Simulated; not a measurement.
# SnCs2Cl6, r2SCAN: a self-consistent calculation at fixed positions

Program: an electronic-structure code (development build), plane waves with its own PAW datasets. The cell is a slab in vacuum. It was generated, and needn't be a real material.

## Input

Lengths are in Å, energies in eV and positions fractional. Keys for the starting density, mixing and convergence are left out.

```yaml
crystal:
  lattice:
    - [7.084397, 0.0, 0.0]
    - [-3.817896, 6.447283, 0.0]
    - [0.0, 0.0, 21.69845227]
  atoms:
    - { symbol: Sn, position: [0.306856, 0.727891, 0.60826699] }
    - { symbol: Cs, position: [0.331843, 0.711364, 0.39314075] }
    - { symbol: Cs, position: [0.935503, 0.024428, 0.54263128] }
    - { symbol: Cl, position: [0.819618, 0.225103, 0.40020538] }
    - { symbol: Cl, position: [0.255124, 0.163229, 0.39173301] }
    - { symbol: Cl, position: [0.478339, 0.544998, 0.536668] }
    - { symbol: Cl, position: [0.972184, 0.535306, 0.53801705] }
    - { symbol: Cl, position: [0.473962, 0.018288, 0.55064406] }
    - { symbol: Cl, position: [0.812786, 0.743813, 0.39870313] }
kpoints:
  mp_grid: { grid: [3, 3, 1], shift: [0.0, 0.0, 0.0] }
magnetization:
  spin_polarized: false
scf:
  occupations: { method: fermi_dirac }
  lower_state_search: "off"
hamiltonian:
  pseudopotentials: { kind: paw }
  xc: r2scan
efield:
  axis: 3
  dipole_correction: true
  amplitude: -0.044
basis:
  ecutwfc: 500
```

## Result

- Free energy: -23921.4761 eV per cell, -2657.9418 eV per atom (its zero depends on the PAW datasets)
- Energy extrapolated to zero smearing: -23921.3356 eV per cell
- Valence electrons: 74
- k-points at the start of the run: 5
- Spin: not polarised

Electrons near each atom are the smooth valence density's integral over a sphere (radii in Å: Sn 1.40, Cs 1.40, Cl 1.28). The spheres may overlap, only waves up to 11 Å⁻¹ are summed, and the values aren't ionic charges.

| Atom | Electrons |
|---|---|
| Sn 1 | 12.17 |
| Cs 2 | 6.67 |
| Cs 3 | 6.68 |
| Cl 4 | 5.99 |
| Cl 5 | 5.95 |
| Cl 6 | 6.15 |
| Cl 7 | 6.17 |
| Cl 8 | 6.31 |
| Cl 9 | 5.99 |

Long-wave Fourier components of the smooth valence density, as the integral over the cell of the density times exp(-iG·r), in electrons:

| h k l | d, Å | Re | Im |
|---|---|---|---|
| 0 0 1 | 21.698 | -62.7 | -1.68 |
| 0 0 2 | 10.849 | 34.4 | 0.17 |
| 0 0 3 | 7.233 | -2.77 | 5.47 |
| 0 1 0 | 6.447 | 1.30 | 14.5 |
| 1 -1 0 | 6.320 | -9.99 | 9.78 |
| 0 1 1 | 6.180 | -7.77 | -13.1 |
| 0 1 -1 | 6.180 | 5.89 | -9.78 |
| 1 0 0 | 6.096 | -2.65 | -9.85 |
| 1 -1 1 | 6.067 | 4.91 | -15.4 |
| 1 -1 -1 | 6.067 | 10.4 | -0.46 |
| 1 0 1 | 5.869 | 7.58 | 3.30 |
| 1 0 -1 | 5.869 | -3.88 | 10.5 |
| 0 1 2 | 5.543 | 10.4 | 6.24 |
| 0 1 -2 | 5.543 | -10.4 | 1.52 |

This state isn't known to be the ground state.
